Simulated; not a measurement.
# Au7Sn2Rb4, a composed functional: a self-consistent calculation at fixed positions

Program: an electronic-structure code (development build), plane waves with its own PAW datasets. The cell is a known structure type with other elements put in, then strained and with its atoms displaced. It was generated, and needn't be a real material.

## Input

Lengths are in Å, energies in eV and positions fractional. Keys for the starting density, mixing and convergence are left out.

```yaml
crystal:
  lattice:
    - [6.826315, -0.002799, -0.082903]
    - [-3.415581, 5.848375, 0.086321]
    - [-3.532, 2.024155, 9.656355]
  atoms:
    - { symbol: Au, position: [0.766596, 0.184257, 0.764729] }
    - { symbol: Au, position: [0.790203, 0.821879, 0.740318] }
    - { symbol: Au, position: [0.227659, 0.260078, 0.775903] }
    - { symbol: Au, position: [0.188477, 0.749101, 0.246416] }
    - { symbol: Au, position: [0.821738, 0.817714, 0.202855] }
    - { symbol: Au, position: [0.209458, 0.200628, 0.246691] }
    - { symbol: Au, position: [0.989543, 0.98993, 0.992762] }
    - { symbol: Sn, position: [0.462069, 0.573093, 0.334177] }
    - { symbol: Sn, position: [0.551606, 0.442427, 0.629552] }
    - { symbol: Rb, position: [0.202035, 0.861232, 0.53925] }
    - { symbol: Rb, position: [0.858746, 0.196937, 0.429597] }
    - { symbol: Rb, position: [0.277184, 0.623845, 0.951158] }
    - { symbol: Rb, position: [0.661873, 0.325842, 0.06441] }
kpoints:
  mp_grid: { grid: [3, 3, 2], shift: [0.5, 0.0, 0.5] }
magnetization:
  spin_polarized: false
scf:
  occupations: { method: fermi_dirac }
  lower_state_search: "off"
hamiltonian:
  pseudopotentials: { kind: paw }
  xc: { exchange: pbe, correlation: lda }
basis:
  ecutwfc: 420
```

## Result

- Free energy: -118101.1130 eV per cell, -9084.7010 eV per atom (its zero depends on the PAW datasets)
- Energy extrapolated to zero smearing: -118101.0606 eV per cell
- Valence electrons: 197
- k-points at the start of the run: 9
- Spin: not polarised

Electrons near each atom are the smooth valence density's integral over a sphere (radii in Å: Au 1.40, Sn 1.40, Rb 1.40). The spheres may overlap, only waves up to 11 Å⁻¹ are summed, and the values aren't ionic charges.

| Atom | Electrons |
|---|---|
| Au 1 | 17.97 |
| Au 2 | 17.90 |
| Au 3 | 17.88 |
| Au 4 | 18.01 |
| Au 5 | 18.07 |
| Au 6 | 17.99 |
| Au 7 | 17.99 |
| Sn 8 | 12.56 |
| Sn 9 | 12.43 |
| Rb 10 | 7.49 |
| Rb 11 | 7.48 |
| Rb 12 | 7.48 |
| Rb 13 | 7.47 |

Long-wave Fourier components of the smooth valence density, as its integral over the cell times exp(-iG·r), in electrons:

| h k l | d, Å | Re | Im |
|---|---|---|---|
| 0 0 1 | 9.597 | 11.9 | -2.72 |
| 1 -1 -1 | 5.809 | 21.0 | 1.13 |
| 1 0 0 | 5.758 | 21.2 | -0.51 |
| 0 1 0 | 5.713 | 18.0 | -1.33 |
| 1 0 -1 | 5.479 | 51.9 | 8.77 |
| 0 1 1 | 5.446 | 48.2 | 3.47 |
| 1 -1 0 | 5.402 | 54.8 | 7.17 |
| 0 0 2 | 4.798 | -61.4 | -3.12 |
| 1 -1 -2 | 4.627 | -0.56 | -1.87 |
| 1 0 1 | 4.530 | -7.49 | -4.65 |
| 0 1 -1 | 4.504 | -12.5 | -2.37 |
| 1 0 -2 | 4.146 | -16.6 | -1.67 |
| 0 1 2 | 4.134 | 7.23 | -0.10 |
| 1 -1 1 | 4.061 | 0.40 | 3.24 |

This state isn't known to be the ground state.
